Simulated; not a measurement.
# MnC2N2Se2, PBE +U: a self-consistent calculation at fixed positions

Program: an electronic-structure code (development build), plane waves with its own PAW datasets. The cell is a known structure type with other elements put in, then strained and with its atoms displaced. It was generated, and needn't be a real material.

## Input

Lengths are in Å, energies in eV and positions fractional. Keys for the starting density, mixing and convergence are left out.

```yaml
crystal:
  lattice:
    - [-0.000647, 3.896945, 0.014331]
    - [5.577488, -1.949391, 0.003713]
    - [1.667096, -0.023089, -6.263647]
  atoms:
    - { symbol: Mn, position: [0.973158, 0.973023, 0.987691], spin: 4.5 }
    - { symbol: C, position: [0.75202, 0.506926, 0.777581], spin: 0.0 }
    - { symbol: C, position: [0.248573, 0.485932, 0.211334], spin: 0.0 }
    - { symbol: "N", position: [0.835182, 0.692786, 0.810384], spin: 0.0 }
    - { symbol: "N", position: [0.147389, 0.269107, 0.160897], spin: 0.0 }
    - { symbol: Se, position: [0.584571, 0.211601, 0.731723], spin: 0.0 }
    - { symbol: Se, position: [0.378112, 0.771257, 0.273008], spin: 0.0 }
kpoints:
  mp_grid: { grid: [5, 4, 3], shift: [0.0, 0.5, 0.0] }
magnetization:
  spin_polarized: true
scf:
  occupations: { method: fermi_dirac }
  lower_state_search: "off"
hamiltonian:
  pseudopotentials: { kind: paw }
  xc: pbe
  hubbard:
    projectors: all-electron-ortho-atomic
    sites: [{ species: Mn, l: d, u_eff: 5.54 }]
basis:
  ecutwfc: 420
```

## Result

- Free energy: -16103.0069 eV per cell, -2300.4296 eV per atom (its zero depends on the PAW datasets)
- Energy extrapolated to zero smearing: -16103.0069 eV per cell
- Valence electrons: 65
- k-points at the start of the run: 30
- Spin: collinear
- Total spin moment of the cell: about 5.0 μB

Electrons near each atom are the smooth valence density's integral over a sphere (radii in Å: Mn 1.40, C 1.06, N 1.02, Se 1.40). The spheres may overlap, only waves up to 11 Å⁻¹ are summed, and the values aren't ionic charges. The spin moments are the program's own, from other spheres that don't overlap.

| Atom | Electrons | Spin moment, μB |
|---|---|---|
| Mn 1 | 13.93 | 4.19 |
| C 2 | 5.03 | 0.01 |
| C 3 | 4.26 | 0.01 |
| N 4 | 5.49 | 0.00 |
| N 5 | 4.96 | 0.01 |
| Se 6 | 15.44 | 0.01 |
| Se 7 | 15.41 | 0.01 |

Eigenvalues of the Hubbard occupation matrices (spin up; spin down):

- Mn 1 3d: 0.99 0.99 0.99 0.99 1.00; 0.01 0.01 0.02 0.10 0.10

Long-wave Fourier components of the smooth valence density, as its integral over the cell times exp(-iG·r), in electrons:

| h k l | d, Å | Re | Im |
|---|---|---|---|
| 0 0 1 | 6.267 | 15.2 | 1.51 |
| 0 1 0 | 5.392 | 9.33 | 1.97 |
| 0 1 1 | 4.728 | 27.8 | 2.23 |
| 1 0 0 | 3.667 | -3.62 | -0.05 |
| 1 -1 0 | 3.663 | -1.06 | -1.53 |
| 0 1 -1 | 3.652 | -7.76 | -0.41 |
| 1 -1 -1 | 3.300 | -9.49 | -1.25 |
| 1 0 1 | 3.281 | -9.11 | 0.82 |
| 0 0 2 | 3.133 | -19.3 | 1.28 |
| 0 1 2 | 3.071 | 0.17 | 2.07 |
| 1 0 -1 | 3.060 | 36.8 | 2.55 |
| 1 -1 1 | 3.041 | 37.9 | 1.83 |
| 0 2 1 | 2.744 | 20.4 | 4.99 |
| 0 2 0 | 2.696 | -11.3 | -0.06 |

This state isn't known to be the ground state.
